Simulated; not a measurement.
# As4Mn4, LDA with spin-orbit coupling: a self-consistent calculation at fixed positions

Program: an electronic-structure code (development build), plane waves with its own PAW datasets. The cell matches entry 1532165 of the Crystallography Open Database, at 1.044 times its volume per atom.

## Input

Lengths are in Å, energies in eV and positions fractional. Keys for the starting density, mixing and convergence are left out.

```yaml
crystal:
  lattice:
    - [5.80551704, 0.0, 0.0]
    - [0.0, 3.72511886, 0.0]
    - [0.0, 0.0, 6.45857685]
  atoms:
    - { symbol: As, position: [0.2745, 0.25, 0.9184] }
    - { symbol: As, position: [0.2255, 0.75, 0.4184] }
    - { symbol: As, position: [0.7745, 0.25, 0.5816] }
    - { symbol: As, position: [0.7255, 0.75, 0.0816] }
    - { symbol: Mn, position: [0.9953, 0.25, 0.2229], spin: 4.5, spin_axis: [0.64206, -0.19807, -0.74062] }
    - { symbol: Mn, position: [0.5047, 0.75, 0.7229], spin: 4.5, spin_axis: [0.64206, -0.19807, -0.74062] }
    - { symbol: Mn, position: [0.4953, 0.25, 0.2771], spin: 4.5, spin_axis: [0.64206, -0.19807, -0.74062] }
    - { symbol: Mn, position: [0.0047, 0.75, 0.7771], spin: 4.5, spin_axis: [0.64206, -0.19807, -0.74062] }
kpoints:
  mp_grid: { grid: [3, 5, 3], shift: [0.0, 0.5, 0.0] }
magnetization:
  noncollinear: true
  spin_orbit: true
scf:
  occupations: { method: fermi_dirac, width: 0.0682 }
hamiltonian:
  pseudopotentials: { kind: paw_fr }
  xc: lda
basis:
  ecutwfc: 420
```

## Result

- Free energy: -34460.6353 eV per cell, -4307.5794 eV per atom (its zero depends on the PAW datasets)
- Energy extrapolated to zero smearing: -34460.5863 eV per cell
- Valence electrons: 120
- k-points at the start of the run: 23
- Spin: spinor wavefunctions
- Total spin moment of the cell: about (0.1, -12.1, -0.8) μB

Electrons near each atom are the smooth valence density's integral over a sphere (radii in Å: As 1.40, Mn 1.40). The spheres may overlap, only waves up to 11 Å⁻¹ are summed, and the values aren't ionic charges. The spin moments are the program's own, under a smooth weight round each atom that overlaps its neighbours', so an atom can show some of a neighbour's spin and they needn't add up to the total.

| Atom | Electrons | Spin moment (x, y, z), μB |
|---|---|---|
| As 1 | 14.13 | 0.00, 0.06, 0.00 |
| As 2 | 14.13 | 0.00, 0.06, 0.00 |
| As 3 | 14.13 | 0.00, 0.06, 0.00 |
| As 4 | 14.13 | 0.00, 0.06, 0.00 |
| Mn 5 | 14.36 | 0.03, -2.87, -0.19 |
| Mn 6 | 14.36 | 0.03, -2.87, -0.19 |
| Mn 7 | 14.36 | 0.03, -2.87, -0.19 |
| Mn 8 | 14.36 | 0.03, -2.87, -0.19 |

Long-wave Fourier components of the smooth valence density, as its integral over the cell times exp(-iG·r), in electrons:

| h k l | d, Å | Re | Im |
|---|---|---|---|
| 1 0 1 | 4.318 | 1.88 | 0.00 |
| 1 0 -1 | 4.318 | 1.88 | 0.00 |
| 0 0 2 | 3.229 | -19.0 | 0.00 |
| 0 1 1 | 3.227 | -22.1 | 0.00 |
| 0 1 -1 | 3.227 | 22.1 | 0.00 |
| 2 0 0 | 2.903 | 2.95 | 0.00 |
| 1 0 2 | 2.822 | 32.9 | 0.00 |
| 1 0 -2 | 2.822 | -32.9 | 0.00 |
| 1 1 1 | 2.821 | -32.9 | 0.00 |
| 1 1 -1 | 2.821 | -32.9 | 0.00 |
| 1 -1 1 | 2.821 | 32.9 | 0.00 |
| 1 -1 -1 | 2.821 | 32.9 | 0.00 |
| 2 0 1 | 2.648 | -3.26 | 0.00 |
| 2 0 -1 | 2.648 | 3.26 | 0.00 |

This state isn't known to be the ground state.
